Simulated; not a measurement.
# La4Ge12, a composed functional: a self-consistent calculation at fixed positions

Program: an electronic-structure code (development build), plane waves with its own PAW datasets. The cell is a known structure type with other elements put in, then strained and with its atoms displaced. It was generated, and needn't be a real material.

## Input

Lengths are in Å, energies in eV and positions fractional. Keys for the starting density, mixing and convergence are left out.

```yaml
crystal:
  lattice:
    - [-0.069752, 7.674288, 0.054191]
    - [7.574006, -0.069752, 0.045226]
    - [3.717086, 3.76028, -6.165259]
  atoms:
    - { symbol: La, position: [0.775502, 0.829146, 0.362372] }
    - { symbol: La, position: [0.207355, 0.236594, 0.61698] }
    - { symbol: La, position: [0.729239, 0.279751, 0.46862] }
    - { symbol: La, position: [0.17167, 0.715908, 0.542208] }
    - { symbol: Ge, position: [0.306764, 0.991585, 0.98476] }
    - { symbol: Ge, position: [0.979354, 0.692467, 0.9809] }
    - { symbol: Ge, position: [0.66885, 0.99908, 0.994286] }
    - { symbol: Ge, position: [0.034693, 0.334135, 0.987902] }
    - { symbol: Ge, position: [0.211614, 0.565224, 0.204705] }
    - { symbol: Ge, position: [0.623265, 0.552196, 0.213151] }
    - { symbol: Ge, position: [0.545745, 0.196919, 0.227854] }
    - { symbol: Ge, position: [0.197093, 0.285278, 0.186824] }
    - { symbol: Ge, position: [0.807028, 0.754396, 0.783135] }
    - { symbol: Ge, position: [0.42373, 0.771593, 0.805236] }
    - { symbol: Ge, position: [0.45554, 0.453537, 0.744971] }
    - { symbol: Ge, position: [0.771166, 0.4023, 0.842846] }
kpoints:
  mp_grid: { grid: [3, 3, 3], shift: [0.0, 0.5, 0.0] }
magnetization:
  spin_polarized: false
scf:
  occupations: { method: gaussian, width: 0.0688 }
  lower_state_search: "off"
hamiltonian:
  pseudopotentials: { kind: paw }
  xc: { exchange: { pbe: 0.39, rpw86: 0.61 }, correlation: lda }
basis:
  ecutwfc: 420
```

## Result

- Free energy: -77595.1344 eV per cell, -4849.6959 eV per atom (its zero depends on the PAW datasets)
- Energy extrapolated to zero smearing: -77595.1215 eV per cell
- Valence electrons: 212
- k-points at the start of the run: 14
- Spin: not polarised

Electrons near each atom are the smooth valence density's integral over a sphere (radii in Å: La 1.40, Ge 1.40). The spheres may overlap, only waves up to 11 Å⁻¹ are summed, and the values aren't ionic charges.

| Atom | Electrons |
|---|---|
| La 1 | 8.25 |
| La 2 | 8.33 |
| La 3 | 8.39 |
| La 4 | 8.35 |
| Ge 5 | 12.86 |
| Ge 6 | 13.14 |
| Ge 7 | 12.83 |
| Ge 8 | 13.11 |
| Ge 9 | 13.24 |
| Ge 10 | 13.23 |
| Ge 11 | 13.03 |
| Ge 12 | 13.22 |
| Ge 13 | 13.22 |
| Ge 14 | 13.01 |
| Ge 15 | 13.01 |
| Ge 16 | 13.14 |

Long-wave Fourier components of the smooth valence density, as its integral over the cell times exp(-iG·r), in electrons:

| h k l | d, Å | Re | Im |
|---|---|---|---|
| 1 0 0 | 6.570 | -10.6 | 2.52 |
| 0 1 0 | 6.501 | -27.0 | -0.36 |
| 1 0 1 | 6.488 | -1.50 | 0.39 |
| 0 1 1 | 6.433 | -18.7 | 2.44 |
| 0 0 1 | 6.214 | 49.0 | 2.75 |
| 1 -1 0 | 5.440 | -1.91 | -3.55 |
| 1 1 1 | 5.341 | -4.07 | -1.73 |
| 1 -1 -1 | 4.096 | -18.4 | -0.55 |
| 1 -1 1 | 4.090 | -9.83 | 2.58 |
| 1 1 0 | 4.087 | -18.4 | 6.85 |
| 1 1 2 | 4.015 | 0.57 | -0.56 |
| 2 0 1 | 3.836 | -36.0 | 10.1 |
| 0 2 1 | 3.786 | -10.1 | -2.94 |
| 1 0 -1 | 3.667 | 16.1 | -0.56 |

This state isn't known to be the ground state.
